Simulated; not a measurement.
# Ti2Gd2Si, a composed functional +U: a self-consistent calculation at fixed positions

Program: an electronic-structure code (development build), plane waves with its own PAW datasets. The cell is a crystal's, with a point defect. It was generated, and needn't be a real material.

## Input

Lengths are in Å, energies in eV and positions fractional. Keys for the starting density, mixing and convergence are left out.

```yaml
crystal:
  lattice:
    - [4.16145, 0.055431, 0.022256]
    - [0.055431, 3.836439, 0.001378]
    - [0.042025, 0.002601, 7.432745]
  atoms:
    - { symbol: Ti, position: [0.734055, 0.244381, 0.997858] }
    - { symbol: Ti, position: [0.228851, 0.759474, 0.002235] }
    - { symbol: Gd, position: [0.255198, 0.27579, 0.653442] }
    - { symbol: Gd, position: [0.750541, 0.74812, 0.345701] }
    - { symbol: Si, position: [0.770965, 0.758904, 0.770334] }
kpoints:
  mp_grid: { grid: [4, 5, 3], shift: [0.0, 0.5, 0.5] }
magnetization:
  spin_polarized: false
scf:
  occupations: { method: fermi_dirac }
hamiltonian:
  pseudopotentials: { kind: paw }
  xc: { exchange: { rpw86: 0.5, pbe: 0.5 }, correlation: pbe }
  hubbard:
    projectors: all-electron-ortho-atomic
    sites:
      - { species: Gd, l: f, u_eff: 4.87 }
      - { species: Ti, l: d, u_eff: 5.35 }
basis:
  ecutwfc: 420
```

## Result

- Free energy: -24364.4632 eV per cell, -4872.8926 eV per atom (its zero depends on the PAW datasets)
- Energy extrapolated to zero smearing: -24364.3929 eV per cell
- Valence electrons: 64
- k-points at the start of the run: 31
- Spin: not polarised

Electrons near each atom are the smooth valence density's integral over a sphere (radii in Å: Ti 1.40, Gd 1.40, Si 1.40). The spheres may overlap, only waves up to 11 Å⁻¹ are summed, and the values aren't ionic charges.

| Atom | Electrons |
|---|---|
| Ti 1 | 10.89 |
| Ti 2 | 10.83 |
| Gd 3 | 16.05 |
| Gd 4 | 15.97 |
| Si 5 | 3.63 |

Eigenvalues of the Hubbard occupation matrices (for one spin):

- Ti 1 3d: 0.10 0.12 0.12 0.40 0.63
- Ti 2 3d: 0.10 0.10 0.14 0.19 0.84
- Gd 3 4f: 0.00 0.00 0.00 0.96 0.96 0.97 0.97
- Gd 4 4f: 0.00 0.00 0.00 0.98 0.98 0.98 0.98

Long-wave Fourier components of the smooth valence density, as its integral over the cell times exp(-iG·r), in electrons:

| h k l | d, Å | Re | Im |
|---|---|---|---|
| 0 0 1 | 7.432 | 3.85 | 3.31 |
| 1 0 0 | 4.160 | 0.21 | 2.21 |
| 0 1 0 | 3.835 | -1.26 | 2.02 |
| 0 0 2 | 3.716 | 6.20 | 0.40 |
| 1 0 1 | 3.647 | 18.7 | 0.21 |
| 1 0 -1 | 3.613 | -17.6 | 0.48 |
| 0 1 1 | 3.409 | 19.7 | -1.24 |
| 0 1 -1 | 3.408 | -15.8 | 1.46 |
| 1 1 0 | 2.860 | -7.54 | 3.52 |
| 1 0 2 | 2.787 | -18.9 | -0.60 |
| 1 -1 0 | 2.782 | 7.51 | -0.68 |
| 1 0 -2 | 2.756 | 19.2 | -1.22 |
| 1 1 1 | 2.676 | 21.9 | -0.05 |
| 0 1 2 | 2.670 | -16.4 | 0.64 |

This state isn't known to be the ground state.
